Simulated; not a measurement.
# Mn4Se4, r2SCAN with spin-orbit coupling: a self-consistent calculation at fixed positions

Program: an electronic-structure code (development build), plane waves with its own PAW datasets. The cell matches entry 9008872 of the Crystallography Open Database, at 1.010 times its volume per atom.

## Input

Lengths are in Å, energies in eV and positions fractional. Keys for the starting density, mixing and convergence are left out.

```yaml
crystal:
  lattice:
    - [0.0, 7.160698, 0.0]
    - [4.134236, 0.0, 0.0]
    - [0.0, 0.0, 6.743221]
  atoms:
    - { symbol: Mn, position: [0.333335, 0.999995, 0.0], spin: 4.5, spin_axis: [0.0, 0.0, 1.0] }
    - { symbol: Mn, position: [0.833335, 0.499995, 0.0], spin: -4.5, spin_axis: [0.0, 0.0, 1.0] }
    - { symbol: Mn, position: [0.166665, 0.499995, 0.5], spin: 4.5, spin_axis: [0.0, 0.0, 1.0] }
    - { symbol: Mn, position: [0.666665, 0.999995, 0.5], spin: -4.5, spin_axis: [0.0, 0.0, 1.0] }
    - { symbol: Se, position: [0.333335, 0.999995, 0.385] }
    - { symbol: Se, position: [0.833335, 0.499995, 0.385] }
    - { symbol: Se, position: [0.166665, 0.499995, 0.885] }
    - { symbol: Se, position: [0.666665, 0.999995, 0.885] }
kpoints:
  mp_grid: { grid: [3, 4, 3], shift: [0.0, 0.0, 0.0] }
magnetization:
  noncollinear: true
  spin_orbit: true
scf:
  occupations: { method: fermi_dirac }
hamiltonian:
  pseudopotentials: { kind: paw_fr }
  xc: r2scan
basis:
  ecutwfc: 500
```

## Result

- Free energy: -37518.2260 eV per cell, -4689.7782 eV per atom (its zero depends on the PAW datasets)
- Energy extrapolated to zero smearing: -37518.2259 eV per cell
- Valence electrons: 124
- k-points at the start of the run: 12
- Spin: spinor wavefunctions
- Total spin moment of the cell: about (0.0, 0.0, 0.0) μB

Electrons near each atom are the smooth valence density's integral over a sphere (radii in Å: Mn 1.40, Se 1.40). The spheres may overlap, only waves up to 11 Å⁻¹ are summed, and the values aren't ionic charges. The spin moments are the program's own, under a smooth weight round each atom that overlaps its neighbours', so an atom can show some of a neighbour's spin and they needn't add up to the total.

| Atom | Electrons | Spin moment (x, y, z), μB |
|---|---|---|
| Mn 1 | 14.03 | 0.00, 0.00, 4.10 |
| Mn 2 | 14.03 | 0.00, 0.00, -4.10 |
| Mn 3 | 14.03 | 0.00, 0.00, 4.10 |
| Mn 4 | 14.03 | 0.00, 0.00, -4.10 |
| Se 5 | 15.25 | 0.00, 0.00, 0.07 |
| Se 6 | 15.25 | 0.00, 0.00, -0.07 |
| Se 7 | 15.25 | 0.00, 0.00, 0.07 |
| Se 8 | 15.25 | 0.00, 0.00, -0.07 |

Long-wave Fourier components of the smooth valence density, as its integral over the cell times exp(-iG·r), in electrons:

| h k l | d, Å | Re | Im |
|---|---|---|---|
| 1 1 0 | 3.580 | -46.8 | 0.00 |
| 1 -1 0 | 3.580 | -46.8 | 0.00 |
| 2 0 0 | 3.580 | -46.8 | 0.00 |
| 0 0 2 | 3.372 | 49.8 | 46.7 |
| 1 1 1 | 3.162 | -25.9 | -7.36 |
| 1 1 -1 | 3.162 | 25.9 | -7.36 |
| 1 -1 1 | 3.162 | -25.9 | -7.36 |
| 1 -1 -1 | 3.162 | 25.9 | -7.36 |
| 2 0 1 | 3.162 | 25.9 | 7.35 |
| 2 0 -1 | 3.162 | -25.9 | 7.35 |
| 1 1 2 | 2.455 | -20.5 | -18.6 |
| 1 1 -2 | 2.455 | -20.5 | 18.6 |
| 1 -1 2 | 2.455 | -20.5 | -18.6 |
| 1 -1 -2 | 2.455 | -20.5 | 18.6 |

This state isn't known to be the ground state.
